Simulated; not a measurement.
# K4P4Na2In2, r2SCAN: a self-consistent calculation at fixed positions

Program: an electronic-structure code (development build), plane waves with its own PAW datasets. The cell is a slab in vacuum. It was generated, and needn't be a real material.

## Input

Lengths are in Å, energies in eV and positions fractional. Keys for the starting density, mixing and convergence are left out.

```yaml
crystal:
  lattice:
    - [8.764487, 0.0, 0.0]
    - [-2.775404, 6.181133, 0.0]
    - [0.0, 0.0, 16.682648]
  atoms:
    - { symbol: K, position: [0.683198, 0.832016, 0.048963] }
    - { symbol: K, position: [0.461568, 0.23957, 0.118723] }
    - { symbol: K, position: [0.60562, 0.810211, 0.28839] }
    - { symbol: K, position: [0.870933, 0.444938, 0.241007] }
    - { symbol: P, position: [0.31121, 0.660115, 0.131462] }
    - { symbol: P, position: [0.844064, 0.42944, 0.045076] }
    - { symbol: P, position: [0.962764, 0.986913, 0.195934] }
    - { symbol: P, position: [0.494333, 0.26727, 0.340827] }
    - { symbol: Na, position: [0.235135, 0.37155, 0.268013] }
    - { symbol: Na, position: [0.238498, 0.86947, 0.259507] }
    - { symbol: In, position: [0.058266, 0.774704, 0.086444] }
    - { symbol: In, position: [0.073794, 0.257074, 0.079641] }
kpoints:
  mp_grid: { grid: [3, 3, 1], shift: [0.5, 0.5, 0.0] }
magnetization:
  spin_polarized: false
scf:
  occupations: { method: fermi_dirac, width: 0.0926 }
  lower_state_search: "off"
hamiltonian:
  pseudopotentials: { kind: paw }
  xc: r2scan
basis:
  ecutwfc: 500
```

## Result

- Free energy: -23408.8568 eV per cell, -1950.7381 eV per atom (its zero depends on the PAW datasets)
- Energy extrapolated to zero smearing: -23408.7270 eV per cell
- Valence electrons: 100
- k-points at the start of the run: 5
- Spin: not polarised

Electrons near each atom are the smooth valence density's integral over a sphere (radii in Å: K 1.40, P 1.39, Na 1.40, In 1.40). The spheres may overlap, only waves up to 11 Å⁻¹ are summed, and the values aren't ionic charges.

| Atom | Electrons |
|---|---|
| K 1 | 7.82 |
| K 2 | 7.83 |
| K 3 | 7.82 |
| K 4 | 7.84 |
| P 5 | 4.31 |
| P 6 | 4.35 |
| P 7 | 4.39 |
| P 8 | 4.06 |
| Na 9 | 8.29 |
| Na 10 | 8.30 |
| In 11 | 11.49 |
| In 12 | 11.39 |

Long-wave Fourier components of the smooth valence density, as its integral over the cell times exp(-iG·r), in electrons:

| h k l | d, Å | Re | Im |
|---|---|---|---|
| 0 0 1 | 16.683 | 40.6 | -69.7 |
| 0 0 2 | 8.341 | -14.6 | -33.3 |
| 1 0 0 | 7.995 | 11.7 | -9.73 |
| 1 0 1 | 7.210 | 5.70 | -5.69 |
| 1 0 -1 | 7.210 | 27.7 | 3.80 |
| 1 -1 0 | 6.294 | 1.95 | -0.57 |
| 0 1 0 | 6.181 | -1.23 | 1.08 |
| 1 -1 1 | 5.889 | 0.68 | 0.36 |
| 1 -1 -1 | 5.889 | 3.07 | 0.53 |
| 0 1 1 | 5.796 | 1.00 | 3.20 |
| 0 1 -1 | 5.796 | 0.17 | 0.60 |
| 1 0 2 | 5.772 | 1.17 | -7.64 |
| 1 0 -2 | 5.772 | 12.0 | 27.0 |
| 0 0 3 | 5.561 | 7.39 | -8.78 |

This state isn't known to be the ground state.
